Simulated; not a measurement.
# F2Sr2O2Pd, r2SCAN with spin-orbit coupling: a self-consistent calculation at fixed positions

Program: an electronic-structure code (development build), plane waves with its own PAW datasets. The cell is a known structure type with other elements put in, then strained and with its atoms displaced. It was generated, and needn't be a real material.

## Input

Lengths are in Å, energies in eV and positions fractional. Keys for the starting density, mixing and convergence are left out.

```yaml
crystal:
  lattice:
    - [-0.012768, 4.00213, -0.001434]
    - [3.832089, -0.012768, 0.119186]
    - [1.707469, 1.997113, -6.799151]
  atoms:
    - { symbol: F, position: [0.726679, 0.253773, 0.490805] }
    - { symbol: F, position: [0.221068, 0.706621, 0.51002] }
    - { symbol: Sr, position: [0.355031, 0.326126, 0.280156] }
    - { symbol: Sr, position: [0.662102, 0.625952, 0.722629] }
    - { symbol: O, position: [0.535474, 0.023454, 0.984559] }
    - { symbol: O, position: [0.020986, 0.485079, 0.0182] }
    - { symbol: Pd, position: [0.001998, 0.975875, 0.000424], spin: 1, spin_axis: [-0.85983, 0.42685, -0.28017] }
kpoints:
  mp_grid: { grid: [5, 5, 3], shift: [0.0, 0.5, 0.0] }
magnetization:
  noncollinear: true
  spin_orbit: true
scf:
  occupations: { method: fermi_dirac }
hamiltonian:
  pseudopotentials: { kind: paw_fr }
  xc: r2scan
total_charge: -1
basis:
  ecutwfc: 500
```

## Result

- Free energy: -16833.1284 eV per cell, -2404.7326 eV per atom (its zero depends on the PAW datasets)
- Energy extrapolated to zero smearing: -16833.1063 eV per cell
- Valence electrons: 65
- k-points at the start of the run: 75
- Spin: spinor wavefunctions, with every site's spin moment under 0.01 μB

Electrons near each atom are the smooth valence density's integral over a sphere (radii in Å: F 0.96, Sr 1.40, O 0.95, Pd 1.40). The spheres may overlap, only waves up to 11 Å⁻¹ are summed, and the values aren't ionic charges.

| Atom | Electrons |
|---|---|
| F 1 | 6.79 |
| F 2 | 6.79 |
| Sr 3 | 8.15 |
| Sr 4 | 8.15 |
| O 5 | 5.77 |
| O 6 | 5.82 |
| Pd 7 | 18.17 |

Long-wave Fourier components of the smooth valence density, as its integral over the cell times exp(-iG·r), in electrons:

| h k l | d, Å | Re | Im |
|---|---|---|---|
| 0 0 1 | 6.848 | 11.6 | -0.08 |
| 1 0 1 | 3.842 | 5.66 | -0.26 |
| 1 0 0 | 3.841 | 7.17 | 0.68 |
| 0 1 0 | 3.745 | 4.74 | -0.48 |
| 0 1 1 | 3.629 | 6.40 | 0.85 |
| 0 0 2 | 3.424 | 23.9 | -0.11 |
| 0 1 -1 | 3.024 | 22.2 | 1.35 |
| 1 0 2 | 3.010 | 17.9 | -2.44 |
| 1 0 -1 | 3.009 | 19.5 | 0.72 |
| 0 1 2 | 2.849 | 18.0 | 3.37 |
| 1 -1 0 | 2.775 | 0.13 | -2.67 |
| 1 1 1 | 2.757 | 0.64 | 1.05 |
| 1 -1 1 | 2.612 | 11.1 | 0.20 |
| 1 1 0 | 2.597 | 9.39 | 5.69 |

This state isn't known to be the ground state.
